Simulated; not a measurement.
# Tm2Cs2Se6Zn2, r2SCAN: a self-consistent calculation at fixed positions

Program: an electronic-structure code (development build), plane waves with its own PAW datasets. The cell is strained, with displaced atoms. It was generated, and needn't be a real material.

## Input

Lengths are in Å, energies in eV and positions fractional. Keys for the starting density, mixing and convergence are left out.

```yaml
crystal:
  lattice:
    - [4.212777, 0.0051, -0.015083]
    - [2.096556, -7.923154, -0.044707]
    - [0.039759, -0.050812, -10.764479]
  atoms:
    - { symbol: Tm, position: [0.046707, 0.010227, 0.005299] }
    - { symbol: Tm, position: [0.023109, 0.003433, 0.509791] }
    - { symbol: Cs, position: [0.770554, 0.523458, 0.755594] }
    - { symbol: Cs, position: [0.285078, 0.48598, 0.259487] }
    - { symbol: Se, position: [0.393641, 0.243729, 0.939325] }
    - { symbol: Se, position: [0.611298, 0.752291, 0.450676] }
    - { symbol: Se, position: [0.636252, 0.781914, 0.06111] }
    - { symbol: Se, position: [0.350351, 0.249364, 0.559269] }
    - { symbol: Se, position: [0.091492, 0.859311, 0.761487] }
    - { symbol: Se, position: [0.889353, 0.108292, 0.254487] }
    - { symbol: Zn, position: [0.467229, 0.07305, 0.749308] }
    - { symbol: Zn, position: [0.555629, 0.907117, 0.264566] }
kpoints:
  mp_grid: { grid: [5, 3, 2], shift: [0.5, 0.0, 0.0] }
magnetization:
  spin_polarized: false
scf:
  occupations: { method: fermi_dirac, width: 0.1061 }
  lower_state_search: standard
hamiltonian:
  pseudopotentials: { kind: paw }
  xc: r2scan
total_charge: -1
basis:
  ecutwfc: 500
```

## Result

- Free energy: -76746.6570 eV per cell, -6395.5548 eV per atom (its zero depends on the PAW datasets)
- Energy extrapolated to zero smearing: -76746.2962 eV per cell
- Valence electrons: 185
- k-points at the start of the run: 16
- Spin: not polarised

Electrons near each atom are the smooth valence density's integral over a sphere (radii in Å: Tm 1.40, Cs 1.40, Se 1.40, Zn 1.40). The spheres may overlap, only waves up to 11 Å⁻¹ are summed, and the values aren't ionic charges.

| Atom | Electrons |
|---|---|
| Tm 1 | 20.84 |
| Tm 2 | 20.80 |
| Cs 3 | 6.72 |
| Cs 4 | 6.70 |
| Se 5 | 15.16 |
| Se 6 | 15.17 |
| Se 7 | 15.18 |
| Se 8 | 15.14 |
| Se 9 | 15.11 |
| Se 10 | 15.16 |
| Zn 11 | 11.20 |
| Zn 12 | 11.38 |

Long-wave Fourier components of the smooth valence density, as its integral over the cell times exp(-iG·r), in electrons:

| h k l | d, Å | Re | Im |
|---|---|---|---|
| 0 0 1 | 10.764 | -1.02 | 1.52 |
| 0 1 0 | 7.925 | 72.6 | 1.71 |
| 0 1 1 | 6.411 | 12.0 | -2.59 |
| 0 1 -1 | 6.354 | -6.72 | 0.92 |
| 0 0 2 | 5.382 | 20.9 | 0.61 |
| 0 1 2 | 4.472 | 13.7 | -6.61 |
| 0 1 -2 | 4.433 | 14.9 | -1.16 |
| 1 0 0 | 4.074 | 1.07 | -5.61 |
| 1 1 0 | 4.069 | 2.21 | -3.71 |
| 0 2 0 | 3.963 | 4.32 | 1.84 |
| 1 1 1 | 3.818 | -11.0 | 0.08 |
| 1 0 1 | 3.816 | 24.0 | 2.34 |
| 1 0 -1 | 3.804 | -23.8 | -2.00 |
| 1 1 -1 | 3.794 | 11.0 | 4.11 |

This state isn't known to be the ground state.
